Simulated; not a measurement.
# PCCl, revPBE0: a self-consistent calculation at fixed positions

Program: an electronic-structure code (development build), plane waves with its own PAW datasets. The system is an isolated atom, molecule or cluster in a periodic box.

## Input

Lengths are in Å, energies in eV and positions fractional. Keys for the starting density, mixing and convergence are left out.

```yaml
crystal:
  lattice:
    - [13.028811, 0.0, 0.0]
    - [0.0, 10.933231, 0.0]
    - [0.0, 0.0, 10.145632]
  atoms:
    - { symbol: P, position: [0.618588418, 0.454517003, 0.510199123] }
    - { symbol: C, position: [0.513230716, 0.499072996, 0.496875926] }
    - { symbol: Cl, position: [0.381411582, 0.545482997, 0.489800877] }
kpoints:
  mp_grid: { grid: [1, 1, 1], shift: [0, 0, 0] }
magnetization:
  spin_polarized: false
scf:
  occupations: { method: fixed }
hamiltonian:
  pseudopotentials: { kind: paw }
  xc: revpbe0
basis:
  ecutwfc: 420
```

## Result

- Free energy: -2089.5833 eV per cell, -696.5278 eV per atom (its zero depends on the PAW datasets)
- Valence electrons: 16
- k-points at the start of the run: 1
- Spin: not polarised

Electrons near each atom are the smooth valence density's integral over a sphere (radii in Å: P 1.39, C 1.06, Cl 1.28). The spheres may overlap, only waves up to 11 Å⁻¹ are summed, and the values aren't ionic charges.

| Atom | Electrons |
|---|---|
| P 1 | 5.18 |
| C 2 | 4.10 |
| Cl 3 | 6.25 |

Long-wave Fourier components of the smooth valence density, as its integral over the cell times exp(-iG·r), in electrons:

| h k l | d, Å | Re | Im |
|---|---|---|---|
| 1 0 0 | 13.029 | -12.3 | -1.08 |
| 0 1 0 | 10.933 | -14.6 | 0.56 |
| 0 0 1 | 10.146 | -14.9 | -0.21 |
| 1 1 0 | 8.375 | 13.3 | 0.61 |
| 1 -1 0 | 8.375 | 9.29 | 1.44 |
| 1 0 1 | 8.005 | 11.1 | 1.25 |
| 1 0 -1 | 8.005 | 11.9 | 0.90 |
| 0 1 1 | 7.437 | 13.8 | -0.35 |
| 0 1 -1 | 7.437 | 13.4 | -0.75 |
| 2 0 0 | 6.514 | 4.41 | 1.45 |
| 1 1 1 | 6.459 | -12.1 | -0.80 |
| 1 1 -1 | 6.459 | -12.7 | -0.42 |
| 1 -1 1 | 6.459 | -8.16 | -1.56 |
| 1 -1 -1 | 6.459 | -9.21 | -1.28 |

This state isn't known to be the ground state.
